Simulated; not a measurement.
# Ni16Hf8, a composed functional: a self-consistent calculation at fixed positions

Program: an electronic-structure code (development build), plane waves with its own PAW datasets. The cell is strained, with displaced atoms. It was generated, and needn't be a real material.

## Input

Lengths are in Å, energies in eV and positions fractional. Keys for the starting density, mixing and convergence are left out.

```yaml
crystal:
  lattice:
    - [-7.041383, 3.489005, 3.546914]
    - [3.49418, -3.468732, 7.020531]
    - [3.523832, 3.496318, -0.001033]
  atoms:
    - { symbol: Ni, position: [0.321633, 0.466588, 0.382313] }
    - { symbol: Ni, position: [0.317986, 0.937878, 0.933819] }
    - { symbol: Ni, position: [0.819583, 0.232653, 0.65279] }
    - { symbol: Ni, position: [0.819402, 0.714993, 0.168236] }
    - { symbol: Ni, position: [0.074171, 0.362129, 0.035652] }
    - { symbol: Ni, position: [0.055312, 0.835698, 0.551605] }
    - { symbol: Ni, position: [0.569519, 0.590421, 0.79804] }
    - { symbol: Ni, position: [0.558887, 0.091019, 0.284193] }
    - { symbol: Ni, position: [0.314853, 0.47598, 0.914498] }
    - { symbol: Ni, position: [0.318086, 0.983393, 0.426927] }
    - { symbol: Ni, position: [0.793162, 0.226821, 0.154962] }
    - { symbol: Ni, position: [0.817453, 0.716279, 0.665407] }
    - { symbol: Ni, position: [0.308462, 0.724193, 0.654167] }
    - { symbol: Ni, position: [0.299643, 0.219337, 0.153528] }
    - { symbol: Ni, position: [0.810036, 0.968663, 0.401828] }
    - { symbol: Ni, position: [0.810731, 0.457834, 0.906619] }
    - { symbol: Hf, position: [0.999218, 0.995972, 0.000694] }
    - { symbol: Hf, position: [0.994431, 0.494722, 0.489851] }
    - { symbol: Hf, position: [0.502454, 0.746074, 0.246565] }
    - { symbol: Hf, position: [0.493811, 0.234987, 0.734885] }
    - { symbol: Hf, position: [0.106722, 0.175218, 0.560528] }
    - { symbol: Hf, position: [0.123612, 0.694367, 0.0764] }
    - { symbol: Hf, position: [0.62411, 0.922616, 0.816977] }
    - { symbol: Hf, position: [0.622747, 0.427193, 0.288973] }
kpoints:
  mp_grid: { grid: [3, 2, 4], shift: [0.5, 0.5, 0.0] }
magnetization:
  spin_polarized: false
scf:
  occupations: { method: fermi_dirac }
  lower_state_search: "off"
hamiltonian:
  pseudopotentials: { kind: paw }
  xc: { exchange: r2scan, correlation: pbe }
basis:
  ecutwfc: 500
```

## Result

- Free energy: -219369.9699 eV per cell, -9140.4154 eV per atom (its zero depends on the PAW datasets)
- Energy extrapolated to zero smearing: -219369.7293 eV per cell
- Valence electrons: 496
- k-points at the start of the run: 12
- Spin: not polarised

Electrons near each atom are the smooth valence density's integral over a sphere (radii in Å: Ni 1.38, Hf 1.40). The spheres may overlap, only waves up to 11 Å⁻¹ are summed, and the values aren't ionic charges.

| Atom | Electrons |
|---|---|
| Ni 1 | 17.89 |
| Ni 2 | 17.94 |
| Ni 3 | 17.92 |
| Ni 4 | 17.95 |
| Ni 5 | 17.90 |
| Ni 6 | 17.95 |
| Ni 7 | 17.87 |
| Ni 8 | 17.90 |
| Ni 9 | 17.89 |
| Ni 10 | 17.92 |
| Ni 11 | 17.93 |
| Ni 12 | 17.91 |
| Ni 13 | 17.91 |
| Ni 14 | 17.88 |
| Ni 15 | 17.89 |
| Ni 16 | 17.97 |
| Hf 17 | 23.86 |
| Hf 18 | 23.86 |
| Hf 19 | 23.88 |
| Hf 20 | 23.87 |
| Hf 21 | 23.87 |
| Hf 22 | 23.88 |
| Hf 23 | 23.85 |
| Hf 24 | 23.92 |

Long-wave Fourier components of the smooth valence density, as its integral over the cell times exp(-iG·r), in electrons:

| h k l | d, Å | Re | Im |
|---|---|---|---|
| 0 1 0 | 8.456 | -1.34 | 3.95 |
| 1 0 0 | 8.124 | 0.54 | 2.58 |
| 1 -1 0 | 6.414 | -5.26 | -3.96 |
| 1 1 0 | 5.426 | 1.53 | -1.74 |
| 1 0 -1 | 4.756 | -3.32 | -6.04 |
| 0 0 1 | 4.739 | 5.07 | -7.46 |
| 1 -1 -1 | 4.240 | 1.29 | 3.95 |
| 0 2 0 | 4.228 | -4.74 | 9.08 |
| 0 1 -1 | 4.216 | -2.55 | 1.33 |
| 2 0 0 | 4.062 | 0.21 | 6.86 |
| 1 1 -1 | 4.057 | -6.97 | -5.64 |
| 0 1 1 | 4.056 | -17.6 | 9.18 |
| 1 -2 0 | 4.035 | -0.46 | -8.61 |
| 2 -1 0 | 3.925 | 6.56 | -3.60 |

This state isn't known to be the ground state.
